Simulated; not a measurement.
# Se4Zr2, a composed functional: a self-consistent calculation at fixed positions

Program: an electronic-structure code (development build), plane waves with its own PAW datasets. The cell is a known structure type with other elements put in, then strained and with its atoms displaced. It was generated, and needn't be a real material.

## Input

Lengths are in Å, energies in eV and positions fractional. Keys for the starting density, mixing and convergence are left out.

```yaml
crystal:
  lattice:
    - [6.112273, -0.010528, -0.003283]
    - [-0.006332, 3.652669, -0.009585]
    - [-0.003336, -0.016197, 6.119583]
  atoms:
    - { symbol: Se, position: [0.254336, 0.994209, 0.321994] }
    - { symbol: Se, position: [0.747656, 0.958526, 0.67449] }
    - { symbol: Zr, position: [0.999894, 0.014232, 0.002003] }
    - { symbol: Se, position: [0.250349, 0.531563, 0.837049] }
    - { symbol: Se, position: [0.757068, 0.491493, 0.16915] }
    - { symbol: Zr, position: [0.001725, 0.492461, 0.486899] }
kpoints:
  mp_grid: { grid: [3, 5, 3], shift: [0.0, 0.0, 0.0] }
magnetization:
  spin_polarized: false
scf:
  occupations: { method: tetrahedron }
  lower_state_search: "off"
hamiltonian:
  pseudopotentials: { kind: paw }
  xc: { exchange: pbe, correlation: pbe }
basis:
  ecutwfc: 420
```

## Result

- Free energy: -30250.8386 eV per cell, -5041.8064 eV per atom (its zero depends on the PAW datasets)
- Valence electrons: 88
- k-points at the start of the run: 23
- Spin: not polarised

Electrons near each atom are the smooth valence density's integral over a sphere (radii in Å: Se 1.40, Zr 1.40). The spheres may overlap, only waves up to 11 Å⁻¹ are summed, and the values aren't ionic charges.

| Atom | Electrons |
|---|---|
| Se 1 | 15.28 |
| Se 2 | 15.22 |
| Zr 3 | 10.35 |
| Se 4 | 15.23 |
| Se 5 | 15.33 |
| Zr 6 | 10.26 |

Long-wave Fourier components of the smooth valence density, as its integral over the cell times exp(-iG·r), in electrons:

| h k l | d, Å | Re | Im |
|---|---|---|---|
| 0 0 1 | 6.120 | 1.66 | -1.32 |
| 1 0 0 | 6.112 | 19.6 | -0.12 |
| 1 0 -1 | 4.327 | 1.38 | 0.55 |
| 1 0 1 | 4.322 | -0.25 | -1.82 |
| 0 1 0 | 3.653 | -0.18 | 4.36 |
| 0 1 -1 | 3.144 | -4.06 | -1.32 |
| 1 -1 0 | 3.140 | -1.28 | 0.38 |
| 1 1 0 | 3.131 | -0.62 | -1.38 |
| 0 1 1 | 3.129 | -13.4 | -0.53 |
| 0 0 2 | 3.060 | -12.2 | 0.99 |
| 2 0 0 | 3.056 | -32.0 | 1.18 |
| 1 -1 1 | 2.798 | -27.8 | 2.78 |
| 1 1 -1 | 2.793 | 49.2 | 0.47 |
| 1 -1 -1 | 2.789 | 44.2 | -2.01 |

This state isn't known to be the ground state.
